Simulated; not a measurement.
# Zr4Re7, a composed functional: a self-consistent calculation at fixed positions

Program: an electronic-structure code (development build), plane waves with its own PAW datasets. The cell is a crystal's, with a point defect. It was generated, and needn't be a real material.

## Input

Lengths are in Å, energies in eV and positions fractional. Keys for the starting density, mixing and convergence are left out.

```yaml
crystal:
  lattice:
    - [5.339313, -0.043218, -0.00322]
    - [-2.707085, 4.633545, 0.006058]
    - [-0.005259, 0.008389, 8.725806]
  atoms:
    - { symbol: Zr, position: [0.345484, 0.705207, 0.061547] }
    - { symbol: Zr, position: [0.674573, 0.337987, 0.557317] }
    - { symbol: Zr, position: [0.368442, 0.718617, 0.443202] }
    - { symbol: Zr, position: [0.657415, 0.304847, 0.939555] }
    - { symbol: Re, position: [0.838925, 0.652877, 0.25995] }
    - { symbol: Re, position: [0.15754, 0.832748, 0.747315] }
    - { symbol: Re, position: [0.359261, 0.172908, 0.261249] }
    - { symbol: Re, position: [0.184119, 0.31585, 0.740881] }
    - { symbol: Re, position: [0.689125, 0.855252, 0.752562] }
    - { symbol: Re, position: [0.990562, 0.003305, 5.0e-05] }
    - { symbol: Re, position: [0.996575, 0.998121, 0.493239] }
kpoints:
  mp_grid: { grid: [4, 4, 2], shift: [0.5, 0.5, 0.5] }
magnetization:
  spin_polarized: false
scf:
  occupations: { method: fermi_dirac }
  lower_state_search: "off"
hamiltonian:
  pseudopotentials: { kind: paw }
  xc: { exchange: r2scan, correlation: pbe }
basis:
  ecutwfc: 500
```

## Result

- Free energy: -92928.2752 eV per cell, -8448.0250 eV per atom (its zero depends on the PAW datasets)
- Energy extrapolated to zero smearing: -92928.1225 eV per cell
- Valence electrons: 153
- k-points at the start of the run: 16
- Spin: not polarised

Electrons near each atom are the smooth valence density's integral over a sphere (radii in Å: Zr 1.40, Re 1.40). The spheres may overlap, only waves up to 11 Å⁻¹ are summed, and the values aren't ionic charges.

| Atom | Electrons |
|---|---|
| Zr 1 | 9.88 |
| Zr 2 | 9.96 |
| Zr 3 | 9.95 |
| Zr 4 | 9.92 |
| Re 5 | 13.66 |
| Re 6 | 13.83 |
| Re 7 | 13.66 |
| Re 8 | 13.85 |
| Re 9 | 13.89 |
| Re 10 | 13.67 |
| Re 11 | 13.81 |

Long-wave Fourier components of the smooth valence density, as its integral over the cell times exp(-iG·r), in electrons:

| h k l | d, Å | Re | Im |
|---|---|---|---|
| 0 0 1 | 8.726 | -2.85 | 13.2 |
| 1 -1 0 | 4.653 | 20.1 | -12.6 |
| 0 1 0 | 4.612 | 18.4 | 8.87 |
| 1 0 0 | 4.588 | 9.00 | -6.14 |
| 0 0 2 | 4.363 | -8.72 | 2.53 |
| 1 -1 -1 | 4.109 | 16.3 | 2.76 |
| 1 -1 1 | 4.103 | -19.7 | 1.40 |
| 0 1 1 | 4.080 | 3.16 | 6.60 |
| 0 1 -1 | 4.074 | -0.85 | -7.68 |
| 1 0 -1 | 4.061 | -0.33 | -7.21 |
| 1 0 1 | 4.061 | 0.22 | 7.68 |
| 1 -1 -2 | 3.186 | -8.75 | 9.04 |
| 1 -1 2 | 3.180 | -4.04 | 11.3 |
| 0 1 2 | 3.172 | 6.00 | -2.95 |

This state isn't known to be the ground state.
